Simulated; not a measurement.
# K4Cu2Cl4Br4, LDA: a self-consistent calculation at fixed positions

Program: an electronic-structure code (development build), plane waves with its own PAW datasets. The cell is a slab in vacuum. It was generated, and needn't be a real material.

## Input

Lengths are in Å, energies in eV and positions fractional. Keys for the starting density, mixing and convergence are left out.

```yaml
crystal:
  lattice:
    - [7.170899, 0.0, 0.0]
    - [0.179842, 13.427966, 0.0]
    - [0.0, 0.0, 16.704895]
  atoms:
    - { symbol: K, position: [0.009603, 0.344047, 0.238601] }
    - { symbol: K, position: [0.506343, 0.173485, 0.063521] }
    - { symbol: K, position: [0.000601, 0.958647, 0.182434] }
    - { symbol: K, position: [0.496427, 0.552388, 0.113334] }
    - { symbol: Cu, position: [0.005648, 0.652246, 0.208039] }
    - { symbol: Cu, position: [0.508561, 0.859368, 0.086745] }
    - { symbol: Cl, position: [0.783998, 0.745366, 0.157559] }
    - { symbol: Cl, position: [0.280045, 0.766965, 0.142719] }
    - { symbol: Cl, position: [0.229025, 0.979879, 0.013982] }
    - { symbol: Cl, position: [0.726677, 0.950601, 0.030328] }
    - { symbol: Br, position: [0.007355, 0.186018, 0.074558] }
    - { symbol: Br, position: [0.513004, 0.32908, 0.223451] }
    - { symbol: Br, position: [0.997352, 0.532268, 0.089922] }
    - { symbol: Br, position: [0.497365, 0.974042, 0.199629] }
kpoints:
  mp_grid: { grid: [3, 2, 1], shift: [0.5, 0.0, 0.0] }
magnetization:
  spin_polarized: false
scf:
  occupations: { method: fermi_dirac }
  lower_state_search: "off"
hamiltonian:
  pseudopotentials: { kind: paw }
  xc: lda
basis:
  ecutwfc: 420
```

## Result

- Free energy: -34058.8845 eV per cell, -2432.7775 eV per atom (its zero depends on the PAW datasets)
- Energy extrapolated to zero smearing: -34058.7335 eV per cell
- Valence electrons: 130
- k-points at the start of the run: 4
- Spin: not polarised

Electrons near each atom are the smooth valence density's integral over a sphere (radii in Å: K 1.40, Cu 1.40, Cl 1.28, Br 1.40). The spheres may overlap, only waves up to 11 Å⁻¹ are summed, and the values aren't ionic charges.

| Atom | Electrons |
|---|---|
| K 1 | 7.77 |
| K 2 | 7.78 |
| K 3 | 7.79 |
| K 4 | 7.77 |
| Cu 5 | 18.25 |
| Cu 6 | 18.42 |
| Cl 7 | 6.18 |
| Cl 8 | 6.15 |
| Cl 9 | 6.01 |
| Cl 10 | 6.13 |
| Br 11 | 5.95 |
| Br 12 | 6.02 |
| Br 13 | 6.00 |
| Br 14 | 6.01 |

Long-wave Fourier components of the smooth valence density, as its integral over the cell times exp(-iG·r), in electrons:

| h k l | d, Å | Re | Im |
|---|---|---|---|
| 0 0 1 | 16.705 | 76.8 | -86.5 |
| 0 1 0 | 13.428 | 14.0 | 26.8 |
| 0 1 1 | 10.466 | 39.8 | 19.7 |
| 0 1 -1 | 10.466 | -0.79 | 15.3 |
| 0 0 2 | 8.352 | -10.1 | -78.9 |
| 1 0 0 | 7.170 | 0.01 | 0.14 |
| 0 1 2 | 7.092 | 49.0 | -13.4 |
| 0 1 -2 | 7.092 | -2.26 | 2.59 |
| 0 2 0 | 6.714 | -1.61 | 7.12 |
| 1 0 1 | 6.589 | -10.9 | -8.58 |
| 1 0 -1 | 6.589 | -12.4 | 8.54 |
| 1 1 0 | 6.361 | -22.5 | 0.65 |
| 1 -1 0 | 6.290 | -20.0 | -1.02 |
| 0 2 1 | 6.230 | 7.21 | 12.1 |

This state isn't known to be the ground state.
